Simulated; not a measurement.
# GaMn3N, LDA: a self-consistent calculation at fixed positions

Program: an electronic-structure code (development build), plane waves with its own PAW datasets. The cell matches entry 1009074 of the Crystallography Open Database, at 1.045 times its volume per atom.

## Input

Lengths are in Å, energies in eV and positions fractional. Keys for the starting density, mixing and convergence are left out.

```yaml
crystal:
  lattice:
    - [3.95531999, 0.0, 0.0]
    - [0.0, 3.95531999, 0.0]
    - [0.0, 0.0, 3.95531999]
  atoms:
    - { symbol: Ga, position: [0.0, 0.0, 0.0] }
    - { symbol: Mn, position: [0.0, 0.5, 0.5], spin: 4.5 }
    - { symbol: Mn, position: [0.5, 0.0, 0.5], spin: -4.5 }
    - { symbol: Mn, position: [0.5, 0.5, 0.0], spin: 4.5 }
    - { symbol: "N", position: [0.5, 0.5, 0.5] }
kpoints:
  mp_grid: { grid: [5, 5, 5], shift: [0.0, 0.0, 0.0] }
magnetization:
  spin_polarized: true
scf:
  occupations: { method: fermi_dirac }
hamiltonian:
  pseudopotentials: { kind: paw }
  xc: lda
basis:
  ecutwfc: 420
```

## Result

- Free energy: -15605.5040 eV per cell, -3121.1008 eV per atom (its zero depends on the PAW datasets)
- Energy extrapolated to zero smearing: -15605.4099 eV per cell
- Valence electrons: 63
- k-points at the start of the run: 18
- Spin: collinear
- Total spin moment of the cell: about 1.1 μB

Electrons near each atom are the smooth valence density's integral over a sphere (radii in Å: Ga 1.40, Mn 1.40, N 1.02). The spheres may overlap, only waves up to 11 Å⁻¹ are summed, and the values aren't ionic charges. The spin moments are the program's own, from other spheres that don't overlap.

| Atom | Electrons | Spin moment, μB |
|---|---|---|
| Ga 1 | 12.05 | -0.04 |
| Mn 2 | 14.82 | 1.69 |
| Mn 3 | 14.79 | -2.29 |
| Mn 4 | 14.82 | 1.69 |
| N 5 | 5.09 | -0.02 |

Long-wave Fourier components of the smooth valence density, as its integral over the cell times exp(-iG·r), in electrons:

| h k l | d, Å | Re | Im |
|---|---|---|---|
| 0 0 1 | 3.955 | -5.52 | 0.00 |
| 0 1 0 | 3.955 | -5.57 | 0.00 |
| 1 0 0 | 3.955 | -5.52 | 0.00 |
| 0 1 1 | 2.797 | 1.90 | 0.00 |
| 0 1 -1 | 2.797 | 1.90 | 0.00 |
| 1 0 1 | 2.797 | 1.90 | 0.00 |
| 1 0 -1 | 2.797 | 1.90 | 0.00 |
| 1 1 0 | 2.797 | 1.90 | 0.00 |
| 1 -1 0 | 2.797 | 1.90 | 0.00 |
| 1 1 1 | 2.284 | 30.5 | 0.00 |
| 1 1 -1 | 2.284 | 30.5 | 0.00 |
| 1 -1 1 | 2.284 | 30.5 | 0.00 |
| 1 -1 -1 | 2.284 | 30.5 | 0.00 |
| 0 0 2 | 1.978 | 31.1 | 0.00 |

This state isn't known to be the ground state.
